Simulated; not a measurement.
# CaMg2Bi2Mn, PBE: a self-consistent calculation at fixed positions

Program: an electronic-structure code (development build), plane waves with its own PAW datasets. The cell is a crystal's, with a point defect. It was generated, and needn't be a real material.

## Input

Lengths are in Å, energies in eV and positions fractional. Keys for the starting density, mixing and convergence are left out.

```yaml
crystal:
  lattice:
    - [4.795711, -0.004635, -0.024031]
    - [-2.40187, 4.142551, 0.023904]
    - [-0.038925, 0.022235, 7.785478]
  atoms:
    - { symbol: Ca, position: [0.998147, 0.975926, 0.978924] }
    - { symbol: Mg, position: [0.379493, 0.680866, 0.651894] }
    - { symbol: Mg, position: [0.643698, 0.323067, 0.370926] }
    - { symbol: Bi, position: [0.348245, 0.700554, 0.247125] }
    - { symbol: Bi, position: [0.676729, 0.341038, 0.786224] }
    - { symbol: Mn, position: [0.992317, 0.970867, 0.486695] }
kpoints:
  mp_grid: { grid: [4, 4, 3], shift: [0.0, 0.0, 0.5] }
magnetization:
  spin_polarized: false
scf:
  occupations: { method: fermi_dirac }
  lower_state_search: "off"
hamiltonian:
  pseudopotentials: { kind: paw }
  xc: pbe
basis:
  ecutwfc: 420
```

## Result

- Free energy: -34355.2930 eV per cell, -5725.8822 eV per atom (its zero depends on the PAW datasets)
- Energy extrapolated to zero smearing: -34355.1600 eV per cell
- Valence electrons: 75
- k-points at the start of the run: 26
- Spin: not polarised

Electrons near each atom are the smooth valence density's integral over a sphere (radii in Å: Ca 1.40, Mg 1.40, Bi 1.40, Mn 1.40). The spheres may overlap, only waves up to 11 Å⁻¹ are summed, and the values aren't ionic charges.

| Atom | Electrons |
|---|---|
| Ca 1 | 8.43 |
| Mg 2 | 8.92 |
| Mg 3 | 8.97 |
| Bi 4 | 12.93 |
| Bi 5 | 12.98 |
| Mn 6 | 14.06 |

Long-wave Fourier components of the smooth valence density, as its integral over the cell times exp(-iG·r), in electrons:

| h k l | d, Å | Re | Im |
|---|---|---|---|
| 0 0 1 | 7.785 | -13.8 | 0.50 |
| 1 -1 0 | 4.153 | 1.38 | -2.88 |
| 1 0 0 | 4.146 | -2.37 | 2.33 |
| 0 1 0 | 4.140 | 3.11 | 4.55 |
| 0 0 2 | 3.893 | -3.78 | 8.32 |
| 1 -1 -1 | 3.682 | -7.38 | -1.72 |
| 1 0 -1 | 3.668 | 7.80 | 0.01 |
| 0 1 1 | 3.664 | 4.26 | -4.50 |
| 1 0 1 | 3.651 | -7.11 | 0.34 |
| 1 -1 1 | 3.647 | 1.98 | 0.78 |
| 0 1 -1 | 3.647 | -8.31 | 0.32 |
| 1 -1 -2 | 2.857 | 7.75 | -4.80 |
| 1 0 -2 | 2.846 | 37.3 | -0.34 |
| 0 1 2 | 2.844 | 36.4 | 0.43 |

This state isn't known to be the ground state.
